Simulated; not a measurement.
# Dy4Se8Ba2Cu2, r2SCAN: a self-consistent calculation at fixed positions

Program: an electronic-structure code (development build), plane waves with its own PAW datasets. The cell is a known structure type with other elements put in, then strained and with its atoms displaced. It was generated, and needn't be a real material.

## Input

Lengths are in Å, energies in eV and positions fractional. Keys for the starting density, mixing and convergence are left out.

```yaml
crystal:
  lattice:
    - [4.038367, 0.019529, 0.006023]
    - [1.985836, -7.09691, -0.056667]
    - [-0.020873, -0.12112, -14.126063]
  atoms:
    - { symbol: Dy, position: [0.386586, 0.286018, 0.952101] }
    - { symbol: Dy, position: [0.576391, 0.719175, 0.44052] }
    - { symbol: Dy, position: [0.582349, 0.762249, 0.073451] }
    - { symbol: Dy, position: [0.378818, 0.259885, 0.568227] }
    - { symbol: Se, position: [0.006018, 0.027284, 0.0149] }
    - { symbol: Se, position: [0.01592, 0.009079, 0.49696] }
    - { symbol: Ba, position: [0.099359, 0.755175, 0.751457] }
    - { symbol: Ba, position: [0.88143, 0.240667, 0.255257] }
    - { symbol: Se, position: [0.505079, 0.151381, 0.754537] }
    - { symbol: Se, position: [0.51711, 0.871627, 0.255728] }
    - { symbol: Se, position: [0.269921, 0.475953, 0.409448] }
    - { symbol: Se, position: [0.765137, 0.533629, 0.898744] }
    - { symbol: Se, position: [0.758034, 0.512193, 0.620515] }
    - { symbol: Se, position: [0.275912, 0.473445, 0.111527] }
    - { symbol: Cu, position: [0.834586, 0.344622, 0.757003] }
    - { symbol: Cu, position: [0.18748, 0.655098, 0.255438] }
kpoints:
  mp_grid: { grid: [5, 3, 2], shift: [0.5, 0.0, 0.0] }
magnetization:
  spin_polarized: false
scf:
  occupations: { method: fermi_dirac }
  lower_state_search: standard
hamiltonian:
  pseudopotentials: { kind: paw }
  xc: r2scan
basis:
  ecutwfc: 500
```

## Result

- Free energy: -111499.3495 eV per cell, -6968.7093 eV per atom (its zero depends on the PAW datasets)
- Energy extrapolated to zero smearing: -111498.7040 eV per cell
- Valence electrons: 266
- k-points at the start of the run: 16
- Spin: not polarised

Electrons near each atom are the smooth valence density's integral over a sphere (radii in Å: Dy 1.40, Se 1.40, Ba 1.40, Cu 1.40). The spheres may overlap, only waves up to 11 Å⁻¹ are summed, and the values aren't ionic charges.

| Atom | Electrons |
|---|---|
| Dy 1 | 17.91 |
| Dy 2 | 17.97 |
| Dy 3 | 17.89 |
| Dy 4 | 17.91 |
| Se 5 | 15.19 |
| Se 6 | 15.14 |
| Ba 7 | 7.35 |
| Ba 8 | 7.34 |
| Se 9 | 15.32 |
| Se 10 | 15.26 |
| Se 11 | 15.38 |
| Se 12 | 15.27 |
| Se 13 | 15.34 |
| Se 14 | 15.30 |
| Cu 15 | 18.92 |
| Cu 16 | 18.62 |

Long-wave Fourier components of the smooth valence density, as its integral over the cell times exp(-iG·r), in electrons:

| h k l | d, Å | Re | Im |
|---|---|---|---|
| 0 0 1 | 14.124 | -0.04 | -2.12 |
| 0 1 0 | 7.106 | -36.9 | -5.14 |
| 0 0 2 | 7.062 | 12.8 | -4.13 |
| 0 1 1 | 6.391 | 59.1 | -8.19 |
| 0 1 -1 | 6.305 | -56.4 | 3.50 |
| 0 1 2 | 5.052 | 6.92 | -9.35 |
| 0 1 -2 | 4.967 | 13.4 | 0.48 |
| 0 0 3 | 4.708 | 0.33 | -8.79 |
| 0 1 3 | 3.956 | 9.98 | -7.85 |
| 0 1 -3 | 3.894 | -9.33 | -1.85 |
| 1 0 0 | 3.894 | -27.5 | -6.06 |
| 1 1 0 | 3.875 | -3.93 | -4.21 |
| 1 0 -1 | 3.761 | 39.5 | -2.95 |
| 1 0 1 | 3.747 | -39.1 | 10.8 |

This state isn't known to be the ground state.
